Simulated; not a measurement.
# PbMg2Zn4Te4, a composed functional: a self-consistent calculation at fixed positions

Program: an electronic-structure code (development build), plane waves with its own PAW datasets. The cell is a stack of two films. It was generated, and needn't be a real material.

## Input

Lengths are in Å, energies in eV and positions fractional. Keys for the starting density, mixing and convergence are left out.

```yaml
crystal:
  lattice:
    - [7.030812, -0.023823, -0.012916]
    - [0.015684, -4.63442, 0.002804]
    - [-0.018548, -0.006116, 10.100427]
  atoms:
    - { symbol: Pb, position: [0.31209, 0.926507, 0.134901] }
    - { symbol: Mg, position: [0.537244, 0.478368, 0.121012] }
    - { symbol: Mg, position: [0.019662, 0.493347, 0.104768] }
    - { symbol: Zn, position: [0.712055, 0.038601, 0.399807] }
    - { symbol: Zn, position: [0.72481, 0.48652, 0.764084] }
    - { symbol: Zn, position: [0.187116, 0.481589, 0.535831] }
    - { symbol: Zn, position: [0.161266, 0.024919, 0.856605] }
    - { symbol: Te, position: [0.065948, 0.932977, 0.369068] }
    - { symbol: Te, position: [0.074607, 0.446275, 0.73201] }
    - { symbol: Te, position: [0.574039, 0.495622, 0.529251] }
    - { symbol: Te, position: [0.596236, 0.982255, 0.878924] }
kpoints:
  mp_grid: { grid: [3, 4, 2], shift: [0.5, 0.5, 0.5] }
magnetization:
  spin_polarized: false
scf:
  occupations: { method: fermi_dirac }
  lower_state_search: "off"
hamiltonian:
  pseudopotentials: { kind: paw }
  xc:
    exchange: { pbe: { weight: 1.0, kappa: 0.924, mu: 0.2168 } }
    correlation: pbe
basis:
  ecutwfc: 420
```

## Result

- Free energy: -56948.8284 eV per cell, -5177.1662 eV per atom (its zero depends on the PAW datasets)
- Energy extrapolated to zero smearing: -56948.7972 eV per cell
- Valence electrons: 146
- k-points at the start of the run: 12
- Spin: not polarised

Electrons near each atom are the smooth valence density's integral over a sphere (radii in Å: Pb 1.40, Mg 1.40, Zn 1.40, Te 1.40). The spheres may overlap, only waves up to 11 Å⁻¹ are summed, and the values aren't ionic charges.

| Atom | Electrons |
|---|---|
| Pb 1 | 12.16 |
| Mg 2 | 8.83 |
| Mg 3 | 8.70 |
| Zn 4 | 11.03 |
| Zn 5 | 11.29 |
| Zn 6 | 11.50 |
| Zn 7 | 11.12 |
| Te 8 | 14.14 |
| Te 9 | 14.51 |
| Te 10 | 14.16 |
| Te 11 | 14.10 |

Long-wave Fourier components of the smooth valence density, as its integral over the cell times exp(-iG·r), in electrons:

| h k l | d, Å | Re | Im |
|---|---|---|---|
| 0 0 1 | 10.100 | -5.11 | 11.2 |
| 1 0 0 | 7.031 | 2.49 | -5.91 |
| 1 0 -1 | 5.780 | -0.09 | -7.84 |
| 1 0 1 | 5.760 | -13.5 | -3.95 |
| 0 0 2 | 5.050 | 0.31 | 7.90 |
| 0 1 0 | 4.634 | -7.82 | -0.80 |
| 0 1 1 | 4.214 | 24.8 | -17.0 |
| 0 1 -1 | 4.210 | 5.05 | 21.5 |
| 1 0 -2 | 4.109 | -0.31 | -8.22 |
| 1 0 2 | 4.095 | -31.9 | 6.22 |
| 1 1 0 | 3.881 | 2.40 | -7.53 |
| 1 -1 0 | 3.857 | -6.36 | -4.94 |
| 1 1 -1 | 3.624 | -24.4 | 1.46 |
| 1 1 1 | 3.622 | -7.73 | -39.7 |

This state isn't known to be the ground state.
